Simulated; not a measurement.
# N6Mg6B2, a composed functional: a self-consistent calculation at fixed positions

Program: an electronic-structure code (development build), plane waves with its own PAW datasets. The cell is strained, with displaced atoms. It was generated, and needn't be a real material.

## Input

Lengths are in Å, energies in eV and positions fractional. Keys for the starting density, mixing and convergence are left out.

```yaml
crystal:
  lattice:
    - [1.77023, 2.987529, 0.029191]
    - [-1.733922, 2.966572, 0.028496]
    - [0.003143, 0.150675, 15.198734]
  atoms:
    - { symbol: "N", position: [0.354209, 0.334415, 0.245814] }
    - { symbol: "N", position: [0.656507, 0.655994, 0.748303] }
    - { symbol: "N", position: [0.993306, 0.002378, 0.081221] }
    - { symbol: "N", position: [0.010376, 0.010083, 0.58109] }
    - { symbol: "N", position: [0.018717, 0.980425, 0.413424] }
    - { symbol: "N", position: [0.008, 0.006511, 0.915587] }
    - { symbol: Mg, position: [0.341513, 0.317076, 0.119102] }
    - { symbol: Mg, position: [0.656648, 0.673379, 0.619003] }
    - { symbol: Mg, position: [0.342125, 0.32015, 0.374595] }
    - { symbol: Mg, position: [0.669455, 0.653076, 0.87655] }
    - { symbol: Mg, position: [0.971861, 0.991939, 0.254307] }
    - { symbol: Mg, position: [0.99927, 0.997833, 0.74875] }
    - { symbol: B, position: [0.996636, 0.013064, 0.998654] }
    - { symbol: B, position: [0.973127, 0.029464, 0.50219] }
kpoints:
  mp_grid: { grid: [6, 6, 2], shift: [0.0, 0.5, 0.0] }
magnetization:
  spin_polarized: false
scf:
  occupations: { method: cold, width: 0.0137 }
  lower_state_search: "off"
hamiltonian:
  pseudopotentials: { kind: paw }
  xc: { exchange: slater, correlation: lda }
basis:
  ecutwfc: 420
```

## Result

- Free energy: -13964.1756 eV per cell, -997.4411 eV per atom (its zero depends on the PAW datasets)
- Energy extrapolated to zero smearing: -13964.1756 eV per cell
- Valence electrons: 96
- k-points at the start of the run: 36
- Spin: not polarised

Electrons near each atom are the smooth valence density's integral over a sphere (radii in Å: N 1.02, Mg 1.40, B 1.15). The spheres may overlap, only waves up to 11 Å⁻¹ are summed, and the values aren't ionic charges.

| Atom | Electrons |
|---|---|
| N 1 | 5.03 |
| N 2 | 5.02 |
| N 3 | 5.30 |
| N 4 | 5.37 |
| N 5 | 5.17 |
| N 6 | 5.30 |
| Mg 7 | 9.78 |
| Mg 8 | 9.74 |
| Mg 9 | 9.81 |
| Mg 10 | 9.77 |
| Mg 11 | 9.86 |
| Mg 12 | 9.80 |
| B 13 | 5.07 |
| B 14 | 4.91 |

Long-wave Fourier components of the smooth valence density, as its integral over the cell times exp(-iG·r), in electrons:

| h k l | d, Å | Re | Im |
|---|---|---|---|
| 0 0 1 | 15.197 | -0.13 | -0.10 |
| 0 0 2 | 7.598 | -12.2 | 0.30 |
| 0 0 3 | 5.066 | 1.07 | 0.30 |
| 0 0 4 | 3.799 | -11.7 | -2.52 |
| 0 0 5 | 3.039 | -1.20 | 0.79 |
| 1 0 0 | 3.036 | 11.6 | 1.21 |
| 0 1 0 | 3.004 | 13.8 | -0.79 |
| 1 0 1 | 2.983 | -21.1 | 0.79 |
| 1 1 0 | 2.977 | 13.8 | 0.38 |
| 1 0 -1 | 2.971 | 21.3 | -0.49 |
| 0 1 1 | 2.952 | -23.3 | -2.13 |
| 0 1 -1 | 2.941 | 22.0 | 0.08 |
| 1 1 1 | 2.932 | 25.3 | 1.20 |
| 1 1 -1 | 2.910 | -25.4 | -0.56 |

This state isn't known to be the ground state.
